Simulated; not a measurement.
# Mn2As2, PBE +U: a self-consistent calculation at fixed positions

Program: an electronic-structure code (development build), plane waves with its own PAW datasets. The cell is a known structure type with other elements put in, at an estimated volume. It was generated, and needn't be a real material.

## Input

Lengths are in Å, energies in eV and positions fractional. Keys for the starting density, mixing and convergence are left out.

```yaml
crystal:
  lattice:
    - [2.60603676, 2.60603676, 0.0]
    - [-2.60603676, 2.60603676, 0.0]
    - [0.0, 0.0, 5.21207351]
  atoms:
    - { symbol: Mn, position: [0.0, 0.0, 0.0], spin: 4.0 }
    - { symbol: Mn, position: [0.5, 0.5, 0.5], spin: 4.0 }
    - { symbol: As, position: [0.0, 0.0, 0.5] }
    - { symbol: As, position: [0.5, 0.5, 0.0] }
kpoints:
  mp_grid: { grid: [5, 5, 4], shift: [0.5, 0.5, 0.5] }
magnetization:
  spin_polarized: true
scf:
  occupations: { method: fermi_dirac, width: 0.0923 }
hamiltonian:
  pseudopotentials: { kind: paw }
  xc: pbe
  hubbard:
    projectors: all-electron-ortho-atomic
    sites: [{ species: Mn, l: d, u_eff: 2.44 }]
basis:
  ecutwfc: 420
```

## Result

- Free energy: -17508.3142 eV per cell, -4377.0785 eV per atom (its zero depends on the PAW datasets)
- Energy extrapolated to zero smearing: -17508.2953 eV per cell
- Valence electrons: 60
- k-points at the start of the run: 12
- Spin: collinear
- Total spin moment of the cell: about 8.1 μB

Electrons near each atom are the smooth valence density's integral over a sphere (radii in Å: Mn 1.40, As 1.40). The spheres may overlap, only waves up to 11 Å⁻¹ are summed, and the values aren't ionic charges. The spin moments are the program's own, from other spheres that don't overlap.

| Atom | Electrons | Spin moment, μB |
|---|---|---|
| Mn 1 | 14.15 | 4.03 |
| Mn 2 | 14.15 | 4.03 |
| As 3 | 14.23 | -0.19 |
| As 4 | 14.23 | -0.19 |

Long-wave Fourier components of the smooth valence density, as its integral over the cell times exp(-iG·r), in electrons:

| h k l | d, Å | Re | Im |
|---|---|---|---|
| 0 1 1 | 3.009 | 0.48 | 0.00 |
| 0 1 -1 | 3.009 | 0.48 | 0.00 |
| 1 0 1 | 3.009 | 0.48 | 0.00 |
| 1 0 -1 | 3.009 | 0.48 | 0.00 |
| 1 1 0 | 2.606 | 36.9 | 0.00 |
| 1 -1 0 | 2.606 | 36.9 | 0.00 |
| 0 0 2 | 2.606 | 36.9 | 0.00 |
| 0 2 0 | 1.843 | 26.9 | 0.00 |
| 2 0 0 | 1.843 | 26.9 | 0.00 |
| 1 1 2 | 1.843 | 26.9 | 0.00 |
| 1 1 -2 | 1.843 | 26.9 | 0.00 |
| 1 -1 2 | 1.843 | 26.9 | 0.00 |
| 1 -1 -2 | 1.843 | 26.9 | 0.00 |
| 1 2 1 | 1.571 | 0.54 | 0.00 |

This state isn't known to be the ground state.
